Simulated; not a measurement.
# Fe2Co4O8, r2SCAN: a self-consistent calculation at fixed positions

Program: an electronic-structure code (development build), plane waves with its own PAW datasets. The cell is a known structure type with other elements put in, at an estimated volume. It was generated, and needn't be a real material.

## Input

Lengths are in Å, energies in eV and positions fractional. Keys for the starting density, mixing and convergence are left out.

```yaml
crystal:
  lattice:
    - [0.0, 4.01492029, 4.01492029]
    - [4.01492029, 0.0, 4.01492029]
    - [4.01492029, 4.01492029, 0.0]
  atoms:
    - { symbol: Fe, position: [0.0, 0.0, 0.0] }
    - { symbol: Fe, position: [0.25, 0.25, 0.25] }
    - { symbol: Co, position: [0.625, 0.625, 0.625] }
    - { symbol: Co, position: [0.125, 0.625, 0.625] }
    - { symbol: Co, position: [0.625, 0.625, 0.125] }
    - { symbol: Co, position: [0.625, 0.125, 0.625] }
    - { symbol: O, position: [0.375, 0.375, 0.375] }
    - { symbol: O, position: [0.375, 0.875, 0.875] }
    - { symbol: O, position: [0.375, 0.375, 0.875] }
    - { symbol: O, position: [0.875, 0.375, 0.875] }
    - { symbol: O, position: [0.875, 0.375, 0.375] }
    - { symbol: O, position: [0.875, 0.875, 0.875] }
    - { symbol: O, position: [0.375, 0.875, 0.375] }
    - { symbol: O, position: [0.875, 0.875, 0.375] }
kpoints:
  mp_grid: { grid: [4, 4, 4], shift: [0.0, 0.0, 0.0] }
magnetization:
  spin_polarized: false
scf:
  occupations: { method: fermi_dirac }
  lower_state_search: "off"
hamiltonian:
  pseudopotentials: { kind: paw }
  xc: r2scan
basis:
  ecutwfc: 500
```

## Result

- Free energy: -34039.7958 eV per cell, -2431.4140 eV per atom (its zero depends on the PAW datasets)
- Energy extrapolated to zero smearing: -34039.6151 eV per cell
- Valence electrons: 148
- k-points at the start of the run: 8
- Spin: not polarised

Electrons near each atom are the smooth valence density's integral over a sphere (radii in Å: Fe 1.40, Co 1.39, O 0.95). The spheres may overlap, only waves up to 11 Å⁻¹ are summed, and the values aren't ionic charges.

| Atom | Electrons |
|---|---|
| Fe 1 | 17.75 |
| Fe 2 | 17.75 |
| Co 3 | 17.11 |
| Co 4 | 17.11 |
| Co 5 | 17.11 |
| Co 6 | 17.11 |
| O 7 | 5.79 |
| O 8 | 5.79 |
| O 9 | 5.79 |
| O 10 | 5.79 |
| O 11 | 5.79 |
| O 12 | 5.79 |
| O 13 | 5.79 |
| O 14 | 5.79 |

Long-wave Fourier components of the smooth valence density, as its integral over the cell times exp(-iG·r), in electrons:

| h k l | d, Å | Re | Im |
|---|---|---|---|
| 0 0 1 | 4.636 | -7.22 | 7.22 |
| 0 1 0 | 4.636 | -7.22 | 7.22 |
| 1 0 0 | 4.636 | -7.22 | 7.22 |
| 1 1 1 | 4.636 | -7.22 | -7.22 |
| 0 1 -1 | 2.839 | 21.9 | 0.00 |
| 1 0 -1 | 2.839 | 21.9 | 0.00 |
| 1 1 2 | 2.839 | 21.9 | 0.00 |
| 1 2 1 | 2.839 | 21.9 | 0.00 |
| 1 -1 0 | 2.839 | 21.9 | 0.00 |
| 2 1 1 | 2.839 | 21.9 | 0.00 |
| 0 1 2 | 2.421 | 25.6 | 25.6 |
| 0 2 1 | 2.421 | 25.6 | 25.6 |
| 1 0 2 | 2.421 | 25.6 | 25.6 |
| 1 1 -1 | 2.421 | 25.6 | -25.6 |

This state isn't known to be the ground state.
